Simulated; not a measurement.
# Cu4Sb4S8, r2SCAN: a self-consistent calculation at fixed positions

Program: an electronic-structure code (development build), plane waves with its own PAW datasets. The cell matches entry 9009503 of the Crystallography Open Database, at 1.044 times its volume per atom.

## Input

Lengths are in Å, energies in eV and positions fractional. Keys for the starting density, mixing and convergence are left out.

```yaml
crystal:
  lattice:
    - [6.103596, 0.0, 0.0]
    - [0.0, 3.852083, 0.0]
    - [0.0, 0.0, 14.710112]
  atoms:
    - { symbol: Cu, position: [0.7463, 0.75, 0.1721] }
    - { symbol: Cu, position: [0.7537, 0.25, 0.6721] }
    - { symbol: Cu, position: [0.2463, 0.75, 0.3279] }
    - { symbol: Cu, position: [0.2537, 0.25, 0.8279] }
    - { symbol: Sb, position: [0.2245, 0.25, 0.0636] }
    - { symbol: Sb, position: [0.2755, 0.75, 0.5636] }
    - { symbol: Sb, position: [0.7245, 0.25, 0.4364] }
    - { symbol: Sb, position: [0.7755, 0.75, 0.9364] }
    - { symbol: S, position: [0.624, 0.25, 0.096] }
    - { symbol: S, position: [0.876, 0.75, 0.596] }
    - { symbol: S, position: [0.124, 0.25, 0.404] }
    - { symbol: S, position: [0.376, 0.75, 0.904] }
    - { symbol: S, position: [0.131, 0.75, 0.1787] }
    - { symbol: S, position: [0.369, 0.25, 0.6787] }
    - { symbol: S, position: [0.631, 0.75, 0.3213] }
    - { symbol: S, position: [0.869, 0.25, 0.8213] }
kpoints:
  mp_grid: { grid: [3, 5, 2], shift: [0.5, 0.0, 0.0] }
magnetization:
  spin_polarized: false
scf:
  occupations: { method: fermi_dirac }
  lower_state_search: "off"
hamiltonian:
  pseudopotentials: { kind: paw }
  xc: r2scan
basis:
  ecutwfc: 500
```

## Result

- Free energy: -59772.8683 eV per cell, -3735.8043 eV per atom (its zero depends on the PAW datasets)
- Energy extrapolated to zero smearing: -59772.8651 eV per cell
- Valence electrons: 184
- k-points at the start of the run: 12
- Spin: not polarised

Electrons near each atom are the smooth valence density's integral over a sphere (radii in Å: Cu 1.40, Sb 1.40, S 1.32). The spheres may overlap, only waves up to 11 Å⁻¹ are summed, and the values aren't ionic charges.

| Atom | Electrons |
|---|---|
| Cu 1 | 18.64 |
| Cu 2 | 18.64 |
| Cu 3 | 18.64 |
| Cu 4 | 18.64 |
| Sb 5 | 12.90 |
| Sb 6 | 12.90 |
| Sb 7 | 12.90 |
| Sb 8 | 12.90 |
| S 9 | 5.37 |
| S 10 | 5.37 |
| S 11 | 5.37 |
| S 12 | 5.37 |
| S 13 | 5.36 |
| S 14 | 5.36 |
| S 15 | 5.36 |
| S 16 | 5.36 |

Long-wave Fourier components of the smooth valence density, as its integral over the cell times exp(-iG·r), in electrons:

| h k l | d, Å | Re | Im |
|---|---|---|---|
| 0 0 2 | 7.355 | -8.63 | 0.00 |
| 1 0 1 | 5.638 | 0.93 | 0.00 |
| 1 0 -1 | 5.638 | 0.93 | 0.00 |
| 1 0 2 | 4.697 | 24.8 | 0.00 |
| 1 0 -2 | 4.697 | -24.8 | 0.00 |
| 1 0 3 | 3.823 | -3.06 | 0.00 |
| 1 0 -3 | 3.823 | -3.06 | 0.00 |
| 0 1 1 | 3.726 | 44.7 | 0.00 |
| 0 1 -1 | 3.726 | -44.7 | 0.00 |
| 0 0 4 | 3.678 | -38.1 | 0.00 |
| 1 1 1 | 3.180 | -51.3 | 0.00 |
| 1 1 -1 | 3.180 | -51.3 | 0.00 |
| 1 -1 1 | 3.180 | 51.3 | 0.00 |
| 1 -1 -1 | 3.180 | 51.3 | 0.00 |

This state isn't known to be the ground state.
